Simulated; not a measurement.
# Sr2TiO4, r2SCAN: a self-consistent calculation at fixed positions

Program: an electronic-structure code (development build), plane waves with its own PAW datasets. The cell matches entry 1517788 of the Crystallography Open Database, at 1.041 times its volume per atom.

## Input

Lengths are in Å, energies in eV and positions fractional. Keys for the starting density, mixing and convergence are left out.

```yaml
crystal:
  lattice:
    - [-1.96807909, 1.96807909, 6.38460262]
    - [1.96807909, -1.96807909, 6.38460262]
    - [1.96807909, 1.96807909, -6.38460262]
  atoms:
    - { symbol: Sr, position: [0.355, 0.355, 0.0] }
    - { symbol: Sr, position: [0.645, 0.645, 0.0] }
    - { symbol: Ti, position: [0.0, 0.0, 0.0] }
    - { symbol: O, position: [0.5, 0.0, 0.5] }
    - { symbol: O, position: [0.0, 0.5, 0.5] }
    - { symbol: O, position: [0.152, 0.152, 0.0] }
    - { symbol: O, position: [0.848, 0.848, 0.0] }
kpoints:
  mp_grid: { grid: [5, 5, 6], shift: [0.0, 0.0, 0.5] }
magnetization:
  spin_polarized: true
scf:
  occupations: { method: fermi_dirac, width: 0.0437 }
hamiltonian:
  pseudopotentials: { kind: paw }
  xc: r2scan
basis:
  ecutwfc: 500
```

## Result

- Free energy: -11901.8642 eV per cell, -1700.2663 eV per atom (its zero depends on the PAW datasets)
- Energy extrapolated to zero smearing: -11901.8642 eV per cell
- Valence electrons: 56
- k-points at the start of the run: 45
- Spin: collinear, with every site's spin moment under 0.01 μB

Electrons near each atom are the smooth valence density's integral over a sphere (radii in Å: Sr 1.40, Ti 1.40, O 0.95). The spheres may overlap, only waves up to 11 Å⁻¹ are summed, and the values aren't ionic charges.

| Atom | Electrons |
|---|---|
| Sr 1 | 8.05 |
| Sr 2 | 8.05 |
| Ti 3 | 12.00 |
| O 4 | 5.78 |
| O 5 | 5.78 |
| O 6 | 5.69 |
| O 7 | 5.69 |

Long-wave Fourier components of the smooth valence density, as its integral over the cell times exp(-iG·r), in electrons:

| h k l | d, Å | Re | Im |
|---|---|---|---|
| 1 1 -1 | 6.385 | 14.0 | 0.00 |
| 0 1 0 | 3.761 | 7.09 | 0.00 |
| 0 1 -1 | 3.761 | 7.09 | 0.00 |
| 1 0 0 | 3.761 | 7.09 | 0.00 |
| 1 0 -1 | 3.761 | 7.09 | 0.00 |
| 2 2 -2 | 3.192 | 0.68 | 0.00 |
| 2 1 -2 | 2.890 | 6.45 | 0.00 |
| 1 2 -2 | 2.890 | 6.45 | 0.00 |
| 1 2 -1 | 2.890 | 6.45 | 0.00 |
| 2 1 -1 | 2.890 | 6.45 | 0.00 |
| 0 0 1 | 2.783 | 15.3 | 0.00 |
| 1 -1 0 | 2.783 | 15.3 | 0.00 |
| 0 2 -1 | 2.551 | -6.51 | 0.00 |
| 1 1 0 | 2.551 | -6.51 | 0.00 |

This state isn't known to be the ground state.
